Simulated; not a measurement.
# Sr2B4Ir4, PBE: a self-consistent calculation at fixed positions

Program: an electronic-structure code (development build), plane waves with its own PAW datasets. The cell is disordered. It was generated, and needn't be a real material.

## Input

Lengths are in Å, energies in eV and positions fractional. Keys for the starting density, mixing and convergence are left out.

```yaml
crystal:
  lattice:
    - [5.851523, 0.695972, -0.537782]
    - [-0.091725, 4.811506, -1.497771]
    - [-0.40738, 3.651204, 4.570388]
  atoms:
    - { symbol: Sr, position: [0.937441, 0.84437, 0.272856] }
    - { symbol: Sr, position: [0.408178, 0.035983, 0.05049] }
    - { symbol: B, position: [0.228628, 0.490421, 0.630841] }
    - { symbol: B, position: [0.760299, 0.403739, 0.261972] }
    - { symbol: B, position: [0.787182, 0.650654, 0.931823] }
    - { symbol: B, position: [0.450897, 0.504279, 0.350367] }
    - { symbol: Ir, position: [0.168262, 0.084295, 0.583528] }
    - { symbol: Ir, position: [0.547618, 0.762875, 0.583163] }
    - { symbol: Ir, position: [0.172037, 0.606883, 0.957247] }
    - { symbol: Ir, position: [0.712888, 0.186839, 0.663181] }
kpoints:
  mp_grid: { grid: [3, 4, 4], shift: [0.0, 0.0, 0.0] }
magnetization:
  spin_polarized: false
scf:
  occupations: { method: fermi_dirac }
  lower_state_search: "off"
hamiltonian:
  pseudopotentials: { kind: paw }
  xc: pbe
basis:
  ecutwfc: 420
```

## Result

- Free energy: -55447.6558 eV per cell, -5544.7656 eV per atom (its zero depends on the PAW datasets)
- Energy extrapolated to zero smearing: -55447.5363 eV per cell
- Valence electrons: 100
- k-points at the start of the run: 26
- Spin: not polarised

Electrons near each atom are the smooth valence density's integral over a sphere (radii in Å: Sr 1.40, B 1.15, Ir 1.40). The spheres may overlap, only waves up to 11 Å⁻¹ are summed, and the values aren't ionic charges.

| Atom | Electrons |
|---|---|
| Sr 1 | 8.33 |
| Sr 2 | 8.36 |
| B 3 | 2.64 |
| B 4 | 2.59 |
| B 5 | 2.65 |
| B 6 | 2.64 |
| Ir 7 | 15.94 |
| Ir 8 | 16.05 |
| Ir 9 | 16.00 |
| Ir 10 | 15.90 |

Long-wave Fourier components of the smooth valence density, as its integral over the cell times exp(-iG·r), in electrons:

| h k l | d, Å | Re | Im |
|---|---|---|---|
| 1 0 0 | 5.832 | -3.88 | -6.72 |
| 0 0 1 | 5.422 | -13.3 | 18.9 |
| 0 1 0 | 4.636 | 10.6 | 7.25 |
| 0 1 1 | 4.444 | -7.76 | 11.5 |
| 1 0 -1 | 4.231 | 8.29 | -5.16 |
| 1 1 0 | 3.942 | 3.41 | -0.49 |
| 1 0 1 | 3.754 | 6.85 | -16.4 |
| 1 1 1 | 3.627 | -1.22 | 26.2 |
| 1 -1 -1 | 3.449 | -7.69 | 2.30 |
| 1 -1 0 | 3.381 | -6.96 | 4.34 |
| 0 1 -1 | 3.009 | -19.0 | 3.26 |
| 2 0 0 | 2.916 | -8.52 | -17.6 |
| 1 1 -1 | 2.878 | -9.02 | 15.2 |
| 0 1 2 | 2.854 | -10.6 | -8.60 |

This state isn't known to be the ground state.
